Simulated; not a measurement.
# Lu2O2Br2, PBE: a self-consistent calculation at fixed positions

Program: an electronic-structure code (development build), plane waves with its own PAW datasets. The cell is disordered. It was generated, and needn't be a real material.

## Input

Lengths are in Å, energies in eV and positions fractional. Keys for the starting density, mixing and convergence are left out.

```yaml
crystal:
  lattice:
    - [5.153518, -0.025199, 0.547946]
    - [-0.359124, 4.459717, 1.183043]
    - [-0.762396, -0.692111, 5.266735]
  atoms:
    - { symbol: Lu, position: [0.839238, 0.987982, 0.618507] }
    - { symbol: Lu, position: [0.340686, 0.405819, 0.852363] }
    - { symbol: O, position: [0.747779, 0.104874, 0.116667] }
    - { symbol: O, position: [0.843624, 0.450129, 0.879825] }
    - { symbol: Br, position: [0.162228, 0.847596, 0.182589] }
    - { symbol: Br, position: [0.729662, 0.538708, 0.262638] }
kpoints:
  mp_grid: { grid: [4, 4, 4], shift: [0.5, 0.0, 0.0] }
magnetization:
  spin_polarized: false
scf:
  occupations: { method: fermi_dirac }
  lower_state_search: "off"
hamiltonian:
  pseudopotentials: { kind: paw }
  xc: pbe
basis:
  ecutwfc: 420
```

## Result

- Free energy: -36163.6141 eV per cell, -6027.2690 eV per atom (its zero depends on the PAW datasets)
- Energy extrapolated to zero smearing: -36163.5463 eV per cell
- Valence electrons: 76
- k-points at the start of the run: 32
- Spin: not polarised

Electrons near each atom are the smooth valence density's integral over a sphere (radii in Å: Lu 1.40, O 0.95, Br 1.40). The spheres may overlap, only waves up to 11 Å⁻¹ are summed, and the values aren't ionic charges.

| Atom | Electrons |
|---|---|
| Lu 1 | 22.61 |
| Lu 2 | 22.59 |
| O 3 | 5.42 |
| O 4 | 5.50 |
| Br 5 | 6.14 |
| Br 6 | 6.17 |

Long-wave Fourier components of the smooth valence density, as its integral over the cell times exp(-iG·r), in electrons:

| h k l | d, Å | Re | Im |
|---|---|---|---|
| 0 0 1 | 5.313 | 6.91 | 21.8 |
| 1 0 0 | 5.173 | 4.80 | 10.9 |
| 0 1 0 | 4.578 | 0.82 | -9.73 |
| 1 0 -1 | 3.762 | -13.9 | -15.9 |
| 0 1 1 | 3.728 | -12.2 | -13.5 |
| 1 0 1 | 3.652 | -7.55 | -17.0 |
| 1 -1 0 | 3.517 | 21.0 | 16.2 |
| 1 1 0 | 3.346 | 12.6 | 29.6 |
| 0 1 -1 | 3.256 | -30.8 | -5.15 |
| 1 -1 -1 | 3.117 | 12.7 | -25.7 |
| 1 1 1 | 2.939 | -25.0 | -0.82 |
| 1 -1 1 | 2.778 | -17.3 | 12.1 |
| 1 1 -1 | 2.734 | 16.3 | -1.50 |
| 0 0 2 | 2.656 | -6.15 | -1.73 |

This state isn't known to be the ground state.
